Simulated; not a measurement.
# GdO6, r2SCAN: a self-consistent calculation at fixed positions

Program: an electronic-structure code (development build), plane waves with its own PAW datasets. The system is an isolated atom, molecule or cluster in a periodic box.

## Input

Lengths are in Å, energies in eV and positions fractional. Keys for the starting density, mixing and convergence are left out.

```yaml
crystal:
  lattice:
    - [11.419127, 0.0, 0.0]
    - [0.0, 11.419127, 0.0]
    - [0.0, 0.0, 11.419127]
  atoms:
    - { symbol: Gd, position: [0.5, 0.5, 0.5], spin: 7 }
    - { symbol: O, position: [0.693060194, 0.5, 0.5] }
    - { symbol: O, position: [0.5, 0.693060194, 0.5] }
    - { symbol: O, position: [0.306939806, 0.5, 0.5] }
    - { symbol: O, position: [0.5, 0.306939806, 0.5] }
    - { symbol: O, position: [0.5, 0.5, 0.693060194] }
    - { symbol: O, position: [0.5, 0.5, 0.306939806] }
kpoints:
  mp_grid: { grid: [1, 1, 1], shift: [0.0, 0.0, 0.0] }
magnetization:
  spin_polarized: true
scf:
  occupations: { method: gaussian, width: 0.083 }
hamiltonian:
  pseudopotentials: { kind: paw }
  xc: r2scan
basis:
  ecutwfc: 500
```

## Result

- Free energy: -12737.4744 eV per cell, -1819.6392 eV per atom (its zero depends on the PAW datasets)
- Energy extrapolated to zero smearing: -12737.4744 eV per cell
- Valence electrons: 54
- k-points at the start of the run: 1 (the crystal's symmetry wasn't imposed)
- Spin: collinear
- Total spin moment of the cell: about -2.0 μB

Electrons near each atom are the smooth valence density's integral over a sphere (radii in Å: Gd 1.40, O 0.95). The spheres may overlap, only waves up to 11 Å⁻¹ are summed, and the values aren't ionic charges. The spin moments are the program's own, from other spheres that don't overlap.

| Atom | Electrons | Spin moment, μB |
|---|---|---|
| Gd 1 | 16.02 | 6.63 |
| O 2 | 5.23 | -1.36 |
| O 3 | 5.23 | -1.36 |
| O 4 | 5.23 | -1.36 |
| O 5 | 5.23 | -1.36 |
| O 6 | 5.23 | -1.36 |
| O 7 | 5.23 | -1.36 |

Long-wave Fourier components of the smooth valence density, as its integral over the cell times exp(-iG·r), in electrons:

| h k l | d, Å | Re | Im |
|---|---|---|---|
| 0 0 1 | 11.419 | -44.6 | 0.00 |
| 0 1 0 | 11.419 | -44.6 | 0.00 |
| 1 0 0 | 11.419 | -44.6 | 0.00 |
| 0 1 1 | 8.075 | 35.6 | 0.00 |
| 0 1 -1 | 8.075 | 35.6 | 0.00 |
| 1 0 1 | 8.075 | 35.6 | 0.00 |
| 1 0 -1 | 8.075 | 35.6 | 0.00 |
| 1 1 0 | 8.075 | 35.6 | 0.00 |
| 1 -1 0 | 8.075 | 35.6 | 0.00 |
| 1 1 1 | 6.593 | -27.2 | 0.00 |
| 1 1 -1 | 6.593 | -27.2 | 0.00 |
| 1 -1 1 | 6.593 | -27.2 | 0.00 |
| 1 -1 -1 | 6.593 | -27.2 | 0.00 |
| 0 0 2 | 5.710 | 28.4 | 0.00 |

This state isn't known to be the ground state.
